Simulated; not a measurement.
# NaZn4Nb2, a composed functional: a self-consistent calculation at fixed positions

Program: an electronic-structure code (development build), plane waves with its own PAW datasets. The cell is a crystal's, with a point defect. It was generated, and needn't be a real material.

## Input

Lengths are in Å, energies in eV and positions fractional. Keys for the starting density, mixing and convergence are left out.

```yaml
crystal:
  lattice:
    - [2.039983, 3.469154, -0.046538]
    - [-2.038937, 3.468549, 0.049684]
    - [-0.253132, -2.307797, 10.620861]
  atoms:
    - { symbol: Na, position: [0.460002, 0.516993, 0.508518] }
    - { symbol: Zn, position: [0.159247, 0.071126, 0.27596] }
    - { symbol: Zn, position: [0.910573, 0.902923, 0.724695] }
    - { symbol: Zn, position: [0.29818, 0.337061, 0.925315] }
    - { symbol: Zn, position: [0.718193, 0.687888, 0.110981] }
    - { symbol: Nb, position: [0.81613, 0.773344, 0.329859] }
    - { symbol: Nb, position: [0.005205, 0.966967, 0.980924] }
kpoints:
  mp_grid: { grid: [3, 3, 1], shift: [0, 0, 0] }
magnetization:
  spin_polarized: false
scf:
  occupations: { method: fermi_dirac, width: 0.0194 }
hamiltonian:
  pseudopotentials: { kind: paw }
  xc: { preset: r2scan0, exx: 0.108 }
basis:
  ecutwfc: 500
```

## Result

The hybrid ran on the mesh above. Its free energy and density were then corrected to a 5×5×2 mesh, by adding the change that an r2SCAN run showed between the two meshes.

- Free energy: -23907.1649 eV per cell, -3415.3093 eV per atom (its zero depends on the PAW datasets)
- Valence electrons: 83
- k-points at the start of the run: 5
- Spin: not polarised

Electrons near each atom are the smooth valence density's integral over a sphere (radii in Å: Na 1.40, Zn 1.40, Nb 1.40). The spheres may overlap, only waves up to 11 Å⁻¹ are summed, and the values aren't ionic charges.

| Atom | Electrons |
|---|---|
| Na 1 | 8.37 |
| Zn 2 | 11.80 |
| Zn 3 | 10.94 |
| Zn 4 | 11.73 |
| Zn 5 | 11.59 |
| Nb 6 | 11.46 |
| Nb 7 | 11.45 |

Long-wave Fourier components of the smooth valence density, as its integral over the cell times exp(-iG·r), in electrons:

| h k l | d, Å | Re | Im |
|---|---|---|---|
| 0 0 1 | 10.613 | 13.1 | -11.0 |
| 0 0 2 | 5.306 | 0.39 | 8.65 |
| 0 0 3 | 3.538 | 13.7 | 5.65 |
| 0 1 0 | 3.508 | 9.29 | 12.1 |
| 1 0 0 | 3.478 | 12.1 | 2.54 |
| 1 0 -1 | 3.461 | 3.51 | -2.88 |
| 1 1 -1 | 3.448 | 11.9 | -10.8 |
| 0 1 -1 | 3.401 | -1.84 | -2.33 |
| 1 1 0 | 3.390 | -0.89 | 7.49 |
| 0 1 1 | 3.264 | 10.2 | -4.30 |
| 1 1 -2 | 3.179 | 15.9 | 5.97 |
| 1 0 1 | 3.168 | 9.86 | -1.37 |
| 1 0 -2 | 3.131 | -27.6 | -9.85 |
| 1 1 1 | 3.047 | -27.3 | 11.2 |

This state isn't known to be the ground state.
